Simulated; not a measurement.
# K2OsBr6, r2SCAN: a self-consistent calculation at fixed positions

Program: an electronic-structure code (development build), plane waves with its own PAW datasets. The cell matches entry 1011312 of the Crystallography Open Database, at 1.029 times its volume per atom.

## Input

Lengths are in Å, energies in eV and positions fractional. Keys for the starting density, mixing and convergence are left out.

```yaml
crystal:
  lattice:
    - [0.0, 5.199717, 5.199717]
    - [5.199717, 0.0, 5.199717]
    - [5.199717, 5.199717, 0.0]
  atoms:
    - { symbol: K, position: [0.25, 0.25, 0.25] }
    - { symbol: K, position: [0.75, 0.75, 0.75] }
    - { symbol: Os, position: [0.0, 0.0, 0.0] }
    - { symbol: Br, position: [0.756, 0.244, 0.244] }
    - { symbol: Br, position: [0.244, 0.756, 0.244] }
    - { symbol: Br, position: [0.244, 0.756, 0.756] }
    - { symbol: Br, position: [0.756, 0.244, 0.756] }
    - { symbol: Br, position: [0.244, 0.244, 0.756] }
    - { symbol: Br, position: [0.756, 0.756, 0.244] }
kpoints:
  mp_grid: { grid: [3, 3, 3], shift: [0.0, 0.0, 0.0] }
magnetization:
  spin_polarized: false
scf:
  occupations: { method: gaussian, width: 0.2952 }
  lower_state_search: "off"
hamiltonian:
  pseudopotentials: { kind: paw }
  xc: r2scan
basis:
  ecutwfc: 500
```

## Result

- Free energy: -31248.9092 eV per cell, -3472.1010 eV per atom (its zero depends on the PAW datasets)
- Energy extrapolated to zero smearing: -31248.7363 eV per cell
- Valence electrons: 76
- k-points at the start of the run: 4
- Spin: not polarised

Electrons near each atom are the smooth valence density's integral over a sphere (radii in Å: K 1.40, Os 1.40, Br 1.40). The spheres may overlap, only waves up to 11 Å⁻¹ are summed, and the values aren't ionic charges.

| Atom | Electrons |
|---|---|
| K 1 | 7.78 |
| K 2 | 7.78 |
| Os 3 | 14.59 |
| Br 4 | 6.10 |
| Br 5 | 6.10 |
| Br 6 | 6.10 |
| Br 7 | 6.10 |
| Br 8 | 6.10 |
| Br 9 | 6.10 |

Long-wave Fourier components of the smooth valence density, as its integral over the cell times exp(-iG·r), in electrons:

| h k l | d, Å | Re | Im |
|---|---|---|---|
| 0 0 1 | 6.004 | 14.9 | 0.00 |
| 0 1 0 | 6.004 | 14.9 | 0.00 |
| 1 0 0 | 6.004 | 14.9 | 0.00 |
| 1 1 1 | 6.004 | 14.9 | 0.00 |
| 0 1 1 | 5.200 | 9.32 | 0.00 |
| 1 0 1 | 5.200 | 9.32 | 0.00 |
| 1 1 0 | 5.200 | 9.32 | 0.00 |
| 0 1 -1 | 3.677 | 14.5 | 0.00 |
| 1 0 -1 | 3.677 | 14.5 | 0.00 |
| 1 1 2 | 3.677 | 14.5 | 0.00 |
| 1 -1 0 | 3.677 | 14.5 | 0.00 |
| 1 2 1 | 3.677 | 14.5 | 0.00 |
| 2 1 1 | 3.677 | 14.5 | 0.00 |
| 0 1 2 | 3.135 | 9.16 | 0.00 |

This state isn't known to be the ground state.
